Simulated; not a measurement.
# Bi2O4BrLa, r2SCAN: a self-consistent calculation at fixed positions

Program: an electronic-structure code (development build), plane waves with its own PAW datasets. The cell is a known structure type with other elements put in, at an estimated volume. It was generated, and needn't be a real material.

## Input

Lengths are in Å, energies in eV and positions fractional. Keys for the starting density, mixing and convergence are left out.

```yaml
crystal:
  lattice:
    - [3.974023, 0.0, 0.0]
    - [0.0, 3.974023, 0.0]
    - [0.0, 0.0, 9.41254]
  atoms:
    - { symbol: Bi, position: [0.5, 0.5, 0.7285] }
    - { symbol: Bi, position: [0.5, 0.5, 0.2715] }
    - { symbol: O, position: [0.5, 0.0, 0.85] }
    - { symbol: O, position: [0.0, 0.5, 0.85] }
    - { symbol: O, position: [0.5, 0.0, 0.15] }
    - { symbol: O, position: [0.0, 0.5, 0.15] }
    - { symbol: Br, position: [0.0, 0.0, 0.5] }
    - { symbol: La, position: [0.0, 0.0, 0.0] }
kpoints:
  mp_grid: { grid: [5, 5, 2], shift: [0.5, 0.5, 0.0] }
magnetization:
  spin_polarized: false
scf:
  occupations: { method: fermi_dirac, width: 0.0236 }
  lower_state_search: "off"
hamiltonian:
  pseudopotentials: { kind: paw }
  xc: r2scan
total_charge: 1
basis:
  ecutwfc: 500
```

## Result

- Free energy: -36167.9616 eV per cell, -4520.9952 eV per atom (its zero depends on the PAW datasets)
- Energy extrapolated to zero smearing: -36167.9532 eV per cell
- Valence electrons: 71
- k-points at the start of the run: 12
- Spin: not polarised

Electrons near each atom are the smooth valence density's integral over a sphere (radii in Å: Bi 1.40, O 0.95, Br 1.40, La 1.40). The spheres may overlap, only waves up to 11 Å⁻¹ are summed, and the values aren't ionic charges.

| Atom | Electrons |
|---|---|
| Bi 1 | 12.50 |
| Bi 2 | 12.50 |
| O 3 | 5.65 |
| O 4 | 5.65 |
| O 5 | 5.65 |
| O 6 | 5.65 |
| Br 7 | 5.95 |
| La 8 | 8.25 |

Long-wave Fourier components of the smooth valence density, as its integral over the cell times exp(-iG·r), in electrons:

| h k l | d, Å | Re | Im |
|---|---|---|---|
| 0 0 1 | 9.412 | 13.4 | 0.00 |
| 0 0 2 | 4.706 | -16.0 | 0.00 |
| 0 1 0 | 3.974 | -9.42 | 0.00 |
| 1 0 0 | 3.974 | -9.42 | 0.00 |
| 0 1 1 | 3.661 | 4.16 | 0.00 |
| 0 1 -1 | 3.661 | 4.16 | 0.00 |
| 1 0 1 | 3.661 | 4.16 | 0.00 |
| 1 0 -1 | 3.661 | 4.16 | 0.00 |
| 0 0 3 | 3.138 | -9.96 | 0.00 |
| 0 1 2 | 3.036 | 22.3 | 0.00 |
| 0 1 -2 | 3.036 | 22.3 | 0.00 |
| 1 0 2 | 3.036 | 22.3 | 0.00 |
| 1 0 -2 | 3.036 | 22.3 | 0.00 |
| 1 1 0 | 2.810 | 3.35 | 0.00 |

This state isn't known to be the ground state.
